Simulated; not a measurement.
# PbNiF6, r2SCAN: a self-consistent calculation at fixed positions

Program: an electronic-structure code (development build), plane waves with its own PAW datasets. The cell is strained, with displaced atoms. It was generated, and needn't be a real material.

## Input

Lengths are in Å, energies in eV and positions fractional. Keys for the starting density, mixing and convergence are left out.

```yaml
crystal:
  lattice:
    - [2.443108, 4.293161, -0.163528]
    - [-2.75833, 4.475154, -0.053035]
    - [0.006103, -3.034762, 4.71132]
  atoms:
    - { symbol: Pb, position: [0.481044, 0.519927, 0.511486] }
    - { symbol: Ni, position: [0.027379, 0.03746, 0.02186] }
    - { symbol: F, position: [0.25933, 0.575094, 0.771647] }
    - { symbol: F, position: [0.896441, 0.286351, 0.78819] }
    - { symbol: F, position: [0.651201, 0.900258, 0.751351] }
    - { symbol: F, position: [0.761084, 0.352851, 0.242602] }
    - { symbol: F, position: [0.109925, 0.73256, 0.22266] }
    - { symbol: F, position: [0.418628, 0.105692, 0.254469] }
kpoints:
  mp_grid: { grid: [5, 4, 4], shift: [0.0, 0.5, 0.5] }
magnetization:
  spin_polarized: false
scf:
  occupations: { method: fermi_dirac }
  lower_state_search: "off"
hamiltonian:
  pseudopotentials: { kind: paw }
  xc: r2scan
total_charge: 2
basis:
  ecutwfc: 500
```

## Result

- Free energy: -22629.1588 eV per cell, -2828.6449 eV per atom (its zero depends on the PAW datasets)
- Energy extrapolated to zero smearing: -22629.1376 eV per cell
- Valence electrons: 72
- k-points at the start of the run: 40
- Spin: not polarised

Electrons near each atom are the smooth valence density's integral over a sphere (radii in Å: Pb 1.40, Ni 1.38, F 0.96). The spheres may overlap, only waves up to 11 Å⁻¹ are summed, and the values aren't ionic charges.

| Atom | Electrons |
|---|---|
| Pb 1 | 11.94 |
| Ni 2 | 17.52 |
| F 3 | 6.55 |
| F 4 | 6.59 |
| F 5 | 6.60 |
| F 6 | 6.59 |
| F 7 | 6.59 |
| F 8 | 6.66 |

Long-wave Fourier components of the smooth valence density, as its integral over the cell times exp(-iG·r), in electrons:

| h k l | d, Å | Re | Im |
|---|---|---|---|
| 0 0 1 | 4.631 | 8.78 | -1.50 |
| 0 1 0 | 4.393 | 3.56 | -4.51 |
| 1 1 -1 | 4.233 | 6.64 | -2.31 |
| 1 0 0 | 4.059 | 6.03 | -1.79 |
| 0 1 -1 | 3.818 | 24.8 | 0.22 |
| 1 0 -1 | 3.781 | 28.1 | -0.03 |
| 1 1 0 | 3.618 | 23.1 | -2.10 |
| 0 1 1 | 2.792 | 14.5 | -8.01 |
| 1 1 -2 | 2.790 | 16.3 | -3.96 |
| 1 0 1 | 2.629 | 17.1 | -2.72 |
| 1 2 -1 | 2.623 | 4.67 | -5.65 |
| 1 -1 0 | 2.594 | 3.13 | 4.25 |
| 2 1 -1 | 2.466 | 3.27 | -1.60 |
| 1 0 -2 | 2.408 | 6.67 | -1.84 |

This state isn't known to be the ground state.
